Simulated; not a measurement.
# Co2Sb2Se2Fe, PBE: a self-consistent calculation at fixed positions

Program: an electronic-structure code (development build), plane waves with its own PAW datasets. The cell is a crystal's, with a point defect. It was generated, and needn't be a real material.

## Input

Lengths are in Å, energies in eV and positions fractional. Keys for the starting density, mixing and convergence are left out.

```yaml
crystal:
  lattice:
    - [5.202033, 0.063631, 0.01976]
    - [0.076414, 6.248096, -0.046917]
    - [0.014631, -0.028926, 3.838328]
  atoms:
    - { symbol: Co, position: [0.245732, 0.961083, 0.015378], spin: 3.0 }
    - { symbol: Co, position: [0.711562, 0.493642, 0.547582], spin: 3.0 }
    - { symbol: Sb, position: [0.021137, 0.371105, 0.082185], spin: 0.0 }
    - { symbol: Sb, position: [0.940871, 0.875042, 0.423435], spin: 0.0 }
    - { symbol: Se, position: [0.392267, 0.603175, 0.027913], spin: 0.0 }
    - { symbol: Se, position: [0.512221, 0.094837, 0.52207], spin: 0.0 }
    - { symbol: Fe, position: [0.643291, 0.274698, 0.999516], spin: -4.0 }
kpoints:
  mp_grid: { grid: [4, 3, 5], shift: [0.0, 0.0, 0.5] }
magnetization:
  spin_polarized: true
scf:
  occupations: { method: fermi_dirac, width: 0.0619 }
hamiltonian:
  pseudopotentials: { kind: paw }
  xc: pbe
total_charge: 2
basis:
  ecutwfc: 420
```

## Result

- Free energy: -38664.4212 eV per cell, -5523.4887 eV per atom (its zero depends on the PAW datasets)
- Energy extrapolated to zero smearing: -38664.3943 eV per cell
- Valence electrons: 110
- k-points at the start of the run: 31
- Spin: collinear
- Total spin moment of the cell: about -3.3 μB

Electrons near each atom are the smooth valence density's integral over a sphere (radii in Å: Co 1.39, Sb 1.40, Se 1.40, Fe 1.40). The spheres may overlap, only waves up to 11 Å⁻¹ are summed, and the values aren't ionic charges. The spin moments are the program's own, from other spheres that don't overlap.

| Atom | Electrons | Spin moment, μB |
|---|---|---|
| Co 1 | 16.68 | 0.11 |
| Co 2 | 16.60 | -1.27 |
| Sb 3 | 13.37 | 0.01 |
| Sb 4 | 12.96 | 0.00 |
| Se 5 | 15.05 | -0.01 |
| Se 6 | 15.15 | 0.00 |
| Fe 7 | 16.34 | -1.94 |

Long-wave Fourier components of the smooth valence density, as its integral over the cell times exp(-iG·r), in electrons:

| h k l | d, Å | Re | Im |
|---|---|---|---|
| 0 1 0 | 6.246 | -2.07 | -10.9 |
| 1 0 0 | 5.201 | -13.0 | 5.84 |
| 1 1 0 | 4.046 | 17.9 | -9.64 |
| 1 -1 0 | 3.949 | -13.4 | -26.9 |
| 0 0 1 | 3.838 | 13.2 | -7.66 |
| 0 1 -1 | 3.292 | -8.88 | -4.88 |
| 0 1 1 | 3.248 | -4.18 | -8.99 |
| 0 2 0 | 3.123 | 19.6 | 7.98 |
| 1 0 1 | 3.100 | -6.48 | -36.4 |
| 1 0 -1 | 3.076 | 4.22 | -17.7 |
| 1 1 -1 | 2.790 | 16.9 | -11.9 |
| 1 1 1 | 2.779 | 21.5 | -13.1 |
| 1 -1 1 | 2.774 | -5.33 | 13.3 |
| 1 -1 -1 | 2.731 | -18.1 | 16.7 |

This state isn't known to be the ground state.
